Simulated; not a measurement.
# Si2Co2O6, PBEsol: a self-consistent calculation at fixed positions

Program: an electronic-structure code (development build), plane waves with its own PAW datasets. The cell is a known structure type with other elements put in, at an estimated volume. It was generated, and needn't be a real material.

## Input

Lengths are in Å, energies in eV and positions fractional. Keys for the starting density, mixing and convergence are left out.

```yaml
crystal:
  lattice:
    - [2.48868679, 4.31052801, 0.0]
    - [-2.48868679, 4.31052801, 0.0]
    - [0.0, -2.87368534, 5.19794517]
  atoms:
    - { symbol: Si, position: [0.25, 0.25, 0.75] }
    - { symbol: Si, position: [0.75, 0.75, 0.25] }
    - { symbol: Co, position: [0.0, 0.0, 0.0] }
    - { symbol: Co, position: [0.5, 0.5, 0.5] }
    - { symbol: O, position: [0.5481, 0.9519, 0.75] }
    - { symbol: O, position: [0.25, 0.5481, 0.75] }
    - { symbol: O, position: [0.9519, 0.25, 0.75] }
    - { symbol: O, position: [0.4519, 0.0481, 0.25] }
    - { symbol: O, position: [0.75, 0.4519, 0.25] }
    - { symbol: O, position: [0.0481, 0.75, 0.25] }
kpoints:
  mp_grid: { grid: [4, 4, 4], shift: [0.0, 0.0, 0.0] }
magnetization:
  spin_polarized: false
scf:
  occupations: { method: fermi_dirac }
  lower_state_search: "off"
hamiltonian:
  pseudopotentials: { kind: paw }
  xc: pbesol
basis:
  ecutwfc: 420
```

## Result

- Free energy: -14790.5603 eV per cell, -1479.0560 eV per atom (its zero depends on the PAW datasets)
- Energy extrapolated to zero smearing: -14790.3956 eV per cell
- Valence electrons: 78
- k-points at the start of the run: 13
- Spin: not polarised

Electrons near each atom are the smooth valence density's integral over a sphere (radii in Å: Si 1.40, Co 1.39, O 0.95). The spheres may overlap, only waves up to 11 Å⁻¹ are summed, and the values aren't ionic charges.

| Atom | Electrons |
|---|---|
| Si 1 | 8.25 |
| Si 2 | 8.25 |
| Co 3 | 16.25 |
| Co 4 | 16.25 |
| O 5 | 5.85 |
| O 6 | 5.85 |
| O 7 | 5.85 |
| O 8 | 5.85 |
| O 9 | 5.85 |
| O 10 | 5.85 |

Long-wave Fourier components of the smooth valence density, as the integral over the cell of the density times exp(-iG·r), in electrons:

| h k l | d, Å | Re | Im |
|---|---|---|---|
| 0 1 -1 | 3.772 | 20.3 | 0.00 |
| 1 0 -1 | 3.772 | 20.3 | 0.00 |
| 1 1 0 | 3.772 | 20.3 | 0.00 |
| 0 1 1 | 2.891 | 29.8 | 0.00 |
| 1 0 1 | 2.891 | 29.8 | 0.00 |
| 1 1 -2 | 2.891 | 29.8 | 0.00 |
| 0 0 2 | 2.599 | -2.65 | 0.00 |
| 1 -1 0 | 2.489 | 12.3 | 0.00 |
| 1 2 -1 | 2.489 | 12.3 | 0.00 |
| 2 1 -1 | 2.489 | 12.3 | 0.00 |
| 1 -1 1 | 2.245 | -17.3 | 0.00 |
| 1 -1 -1 | 2.245 | 17.3 | 0.00 |
| 1 2 0 | 2.245 | -17.3 | 0.00 |
| 1 2 -2 | 2.245 | 17.3 | 0.00 |

This state isn't known to be the ground state. Spin polarisation was switched off, and a magnetic state may lie much lower.
